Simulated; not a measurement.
# Ga28Rb4, a composed functional: a self-consistent calculation at fixed positions

Program: an electronic-structure code (development build), plane waves with its own PAW datasets. The cell is strained, with displaced atoms. It was generated, and needn't be a real material.

## Input

Lengths are in Å, energies in eV and positions fractional. Keys for the starting density, mixing and convergence are left out.

```yaml
crystal:
  lattice:
    - [5.984878, 9.823171, 0.44593]
    - [6.011464, -3.289733, 0.167601]
    - [-2.382189, -3.475091, -9.928168]
  atoms:
    - { symbol: Ga, position: [0.373538, 0.559135, 0.555379] }
    - { symbol: Ga, position: [0.880983, 0.074052, 0.569753] }
    - { symbol: Ga, position: [0.13535, 0.952786, 0.457806] }
    - { symbol: Ga, position: [0.638812, 0.450673, 0.452776] }
    - { symbol: Ga, position: [0.295402, 0.759259, 0.127394] }
    - { symbol: Ga, position: [0.794097, 0.238111, 0.130964] }
    - { symbol: Ga, position: [0.209572, 0.745154, 0.874108] }
    - { symbol: Ga, position: [0.699658, 0.262501, 0.858244] }
    - { symbol: Ga, position: [0.243462, 0.455839, 0.264246] }
    - { symbol: Ga, position: [0.742543, 0.950763, 0.267006] }
    - { symbol: Ga, position: [0.251042, 0.025022, 0.729165] }
    - { symbol: Ga, position: [0.759072, 0.558339, 0.728046] }
    - { symbol: Ga, position: [0.261268, 0.47557, 0.741865] }
    - { symbol: Ga, position: [0.762456, 0.971444, 0.745735] }
    - { symbol: Ga, position: [0.030085, 0.253921, 0.25996] }
    - { symbol: Ga, position: [0.525513, 0.742478, 0.260518] }
    - { symbol: Ga, position: [0.241543, 0.030358, 0.265218] }
    - { symbol: Ga, position: [0.744332, 0.545412, 0.25938] }
    - { symbol: Ga, position: [0.460993, 0.259415, 0.73611] }
    - { symbol: Ga, position: [0.977835, 0.747139, 0.736751] }
    - { symbol: Rb, position: [0.058089, 0.254024, 0.918972] }
    - { symbol: Rb, position: [0.556414, 0.750603, 0.920943] }
    - { symbol: Rb, position: [0.441135, 0.252083, 0.084725] }
    - { symbol: Rb, position: [0.94774, 0.75892, 0.083377] }
    - { symbol: Ga, position: [0.429054, 0.252066, 0.445004] }
    - { symbol: Ga, position: [0.924134, 0.752509, 0.44307] }
    - { symbol: Ga, position: [0.378057, 0.945615, 0.56052] }
    - { symbol: Ga, position: [0.860404, 0.45163, 0.542707] }
    - { symbol: Ga, position: [0.067209, 0.243176, 0.555427] }
    - { symbol: Ga, position: [0.560376, 0.749669, 0.556443] }
    - { symbol: Ga, position: [0.130996, 0.552929, 0.445754] }
    - { symbol: Ga, position: [0.633761, 0.061385, 0.442476] }
kpoints:
  mp_grid: { grid: [2, 3, 2], shift: [0.0, 0.5, 0.0] }
magnetization:
  spin_polarized: false
scf:
  occupations: { method: methfessel_paxton, width: 0.0597 }
  lower_state_search: "off"
hamiltonian:
  pseudopotentials: { kind: paw }
  xc: { exchange: r2scan, correlation: pbe }
basis:
  ecutwfc: 500
```

## Result

- Free energy: -119222.4464 eV per cell, -3725.7015 eV per atom (its zero depends on the PAW datasets)
- Energy extrapolated to zero smearing: -119222.4462 eV per cell
- Valence electrons: 400
- k-points at the start of the run: 8
- Spin: not polarised

Electrons near each atom are the smooth valence density's integral over a sphere (radii in Å: Ga 1.40, Rb 1.40). The spheres may overlap, only waves up to 11 Å⁻¹ are summed, and the values aren't ionic charges.

| Atom | Electrons |
|---|---|
| Ga 1 | 12.10 |
| Ga 2 | 12.04 |
| Ga 3 | 12.05 |
| Ga 4 | 12.09 |
| Ga 5 | 12.05 |
| Ga 6 | 11.95 |
| Ga 7 | 12.08 |
| Ga 8 | 11.96 |
| Ga 9 | 11.82 |
| Ga 10 | 11.89 |
| Ga 11 | 11.89 |
| Ga 12 | 11.88 |
| Ga 13 | 11.92 |
| Ga 14 | 11.85 |
| Ga 15 | 11.91 |
| Ga 16 | 11.92 |
| Ga 17 | 11.90 |
| Ga 18 | 11.93 |
| Ga 19 | 11.96 |
| Ga 20 | 11.91 |
| Rb 21 | 7.47 |
| Rb 22 | 7.49 |
| Rb 23 | 7.47 |
| Rb 24 | 7.48 |
| Ga 25 | 12.06 |
| Ga 26 | 12.07 |
| Ga 27 | 12.11 |
| Ga 28 | 12.17 |
| Ga 29 | 12.11 |
| Ga 30 | 12.12 |
| Ga 31 | 12.01 |
| Ga 32 | 11.99 |

Long-wave Fourier components of the smooth valence density, as the integral over the cell of the density times exp(-iG·r), in electrons:

| h k l | d, Å | Re | Im |
|---|---|---|---|
| 1 0 0 | 10.415 | -0.33 | -1.55 |
| 0 0 1 | 9.750 | -91.0 | 2.00 |
| 1 0 -1 | 9.370 | -1.24 | -1.38 |
| 0 1 0 | 6.840 | -0.84 | 2.85 |
| 1 0 1 | 5.967 | 1.50 | -1.38 |
| 1 1 0 | 5.780 | 11.5 | -4.23 |
| 0 1 -1 | 5.724 | 1.83 | 1.65 |
| 2 0 -1 | 5.707 | -8.68 | -2.94 |
| 1 1 -1 | 5.704 | 42.1 | -0.93 |
| 1 -1 0 | 5.657 | -5.39 | 0.41 |
| 0 1 1 | 5.483 | 0.35 | 2.21 |
| 1 0 -2 | 5.376 | 1.06 | -1.15 |
| 1 -1 -1 | 5.361 | -42.0 | 3.46 |
| 2 0 0 | 5.207 | -43.2 | 3.02 |

This state isn't known to be the ground state.
